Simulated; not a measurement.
# ClRu2Ge2, HSE06: a self-consistent calculation at fixed positions

Program: an electronic-structure code (development build), plane waves with its own PAW datasets. The cell is a known structure type with other elements put in, then strained and with its atoms displaced. It was generated, and needn't be a real material.

## Input

Lengths are in Å, energies in eV and positions fractional. Keys for the starting density, mixing and convergence are left out.

```yaml
crystal:
  lattice:
    - [0.00172, 4.117254, 0.02569]
    - [4.093518, 0.00172, 0.097682]
    - [1.918784, 2.025604, -5.572977]
  atoms:
    - { symbol: Cl, position: [0.991722, 0.996637, 0.023215] }
    - { symbol: Ru, position: [0.72626, 0.190042, 0.500553] }
    - { symbol: Ru, position: [0.181562, 0.738397, 0.51689] }
    - { symbol: Ge, position: [0.37597, 0.350841, 0.332623] }
    - { symbol: Ge, position: [0.668722, 0.644055, 0.698963] }
kpoints:
  mp_grid: { grid: [3, 3, 2], shift: [0, 0, 0] }
magnetization:
  spin_polarized: false
scf:
  occupations: { method: fermi_dirac, width: 0.0191 }
hamiltonian:
  pseudopotentials: { kind: paw }
  xc: hse06
basis:
  ecutwfc: 420
```

## Result

The hybrid ran on the mesh above. Its free energy and density were then corrected to a 5×5×3 mesh, by adding the change that a PBE run showed between the two meshes.

- Free energy: -21427.8275 eV per cell, -4285.5655 eV per atom (its zero depends on the PAW datasets)
- Valence electrons: 67
- k-points at the start of the run: 10
- Spin: not polarised

Electrons near each atom are the smooth valence density's integral over a sphere (radii in Å: Cl 1.28, Ru 1.40, Ge 1.40). The spheres may overlap, only waves up to 11 Å⁻¹ are summed, and the values aren't ionic charges.

| Atom | Electrons |
|---|---|
| Cl 1 | 6.08 |
| Ru 2 | 15.80 |
| Ru 3 | 15.81 |
| Ge 4 | 13.82 |
| Ge 5 | 13.89 |

Long-wave Fourier components of the smooth valence density, as its integral over the cell times exp(-iG·r), in electrons:

| h k l | d, Å | Re | Im |
|---|---|---|---|
| 0 0 1 | 5.630 | -31.6 | 1.68 |
| 0 1 0 | 3.903 | -4.95 | 0.70 |
| 1 0 0 | 3.882 | -5.13 | 3.03 |
| 1 0 1 | 3.852 | -7.36 | 1.53 |
| 0 1 1 | 3.788 | -10.2 | -0.49 |
| 1 1 1 | 2.902 | 4.61 | -12.9 |
| 1 -1 0 | 2.901 | 3.82 | -4.08 |
| 0 1 -1 | 2.832 | 19.6 | 2.07 |
| 0 0 2 | 2.815 | 9.05 | -0.49 |
| 1 0 -1 | 2.791 | 18.0 | -1.33 |
| 1 0 2 | 2.757 | 21.0 | -6.76 |
| 0 1 2 | 2.703 | 25.2 | -3.64 |
| 1 1 0 | 2.625 | 12.5 | 9.22 |
| 1 -1 1 | 2.605 | 11.9 | 1.77 |

This state isn't known to be the ground state.
